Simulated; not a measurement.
# Ge4Rh4Lu4, a composed functional: a self-consistent calculation at fixed positions

Program: an electronic-structure code (development build), plane waves with its own PAW datasets. The cell is strained, with displaced atoms. It was generated, and needn't be a real material.

## Input

Lengths are in Å, energies in eV and positions fractional. Keys for the starting density, mixing and convergence are left out.

```yaml
crystal:
  lattice:
    - [6.604607, 0.012728, 0.025655]
    - [0.007966, 4.066043, -0.024115]
    - [0.028538, -0.042859, 7.343172]
  atoms:
    - { symbol: Ge, position: [0.795835, 0.257503, 0.613936] }
    - { symbol: Ge, position: [0.707334, 0.754339, 0.103124] }
    - { symbol: Ge, position: [0.285425, 0.234319, 0.887177] }
    - { symbol: Ge, position: [0.217435, 0.760532, 0.394997] }
    - { symbol: Rh, position: [0.148863, 0.239763, 0.554012] }
    - { symbol: Rh, position: [0.338771, 0.736601, 0.055723] }
    - { symbol: Rh, position: [0.662099, 0.223725, 0.936619] }
    - { symbol: Rh, position: [0.852527, 0.765997, 0.439444] }
    - { symbol: Lu, position: [0.505196, 0.248828, 0.312074] }
    - { symbol: Lu, position: [0.990579, 0.762093, 0.804818] }
    - { symbol: Lu, position: [0.011859, 0.241346, 0.202888] }
    - { symbol: Lu, position: [0.483544, 0.755341, 0.694645] }
kpoints:
  mp_grid: { grid: [3, 5, 3], shift: [0.5, 0.5, 0.0] }
magnetization:
  spin_polarized: false
scf:
  occupations: { method: fermi_dirac, width: 0.0415 }
  lower_state_search: "off"
hamiltonian:
  pseudopotentials: { kind: paw }
  xc: { exchange: { b88: 0.63, rpbe: 0.37 }, correlation: pbe }
basis:
  ecutwfc: 420
```

## Result

- Free energy: -101924.5999 eV per cell, -8493.7167 eV per atom (its zero depends on the PAW datasets)
- Energy extrapolated to zero smearing: -101924.5852 eV per cell
- Valence electrons: 224
- k-points at the start of the run: 23
- Spin: not polarised

Electrons near each atom are the smooth valence density's integral over a sphere (radii in Å: Ge 1.40, Rh 1.40, Lu 1.40). The spheres may overlap, only waves up to 11 Å⁻¹ are summed, and the values aren't ionic charges.

| Atom | Electrons |
|---|---|
| Ge 1 | 13.60 |
| Ge 2 | 13.53 |
| Ge 3 | 13.53 |
| Ge 4 | 13.65 |
| Rh 5 | 16.74 |
| Rh 6 | 16.61 |
| Rh 7 | 16.63 |
| Rh 8 | 16.63 |
| Lu 9 | 23.02 |
| Lu 10 | 23.09 |
| Lu 11 | 23.06 |
| Lu 12 | 23.07 |

Long-wave Fourier components of the smooth valence density, as the integral over the cell of the density times exp(-iG·r), in electrons:

| h k l | d, Å | Re | Im |
|---|---|---|---|
| 0 0 1 | 7.343 | -2.13 | 1.28 |
| 1 0 0 | 6.604 | 2.22 | -2.40 |
| 1 0 1 | 4.929 | -11.1 | 1.18 |
| 1 0 -1 | 4.891 | -9.17 | 1.71 |
| 0 1 0 | 4.066 | 8.30 | 0.12 |
| 0 0 2 | 3.671 | -13.3 | 4.41 |
| 0 1 -1 | 3.575 | 27.1 | 0.67 |
| 0 1 1 | 3.539 | -26.2 | 3.73 |
| 1 1 0 | 3.468 | 3.14 | -0.35 |
| 1 -1 0 | 3.456 | 0.96 | 2.26 |
| 2 0 0 | 3.302 | 18.8 | 2.81 |
| 1 0 2 | 3.220 | 9.15 | -0.01 |
| 1 0 -2 | 3.198 | -11.1 | 0.34 |
| 1 -1 1 | 3.144 | -2.68 | -0.73 |

This state isn't known to be the ground state.
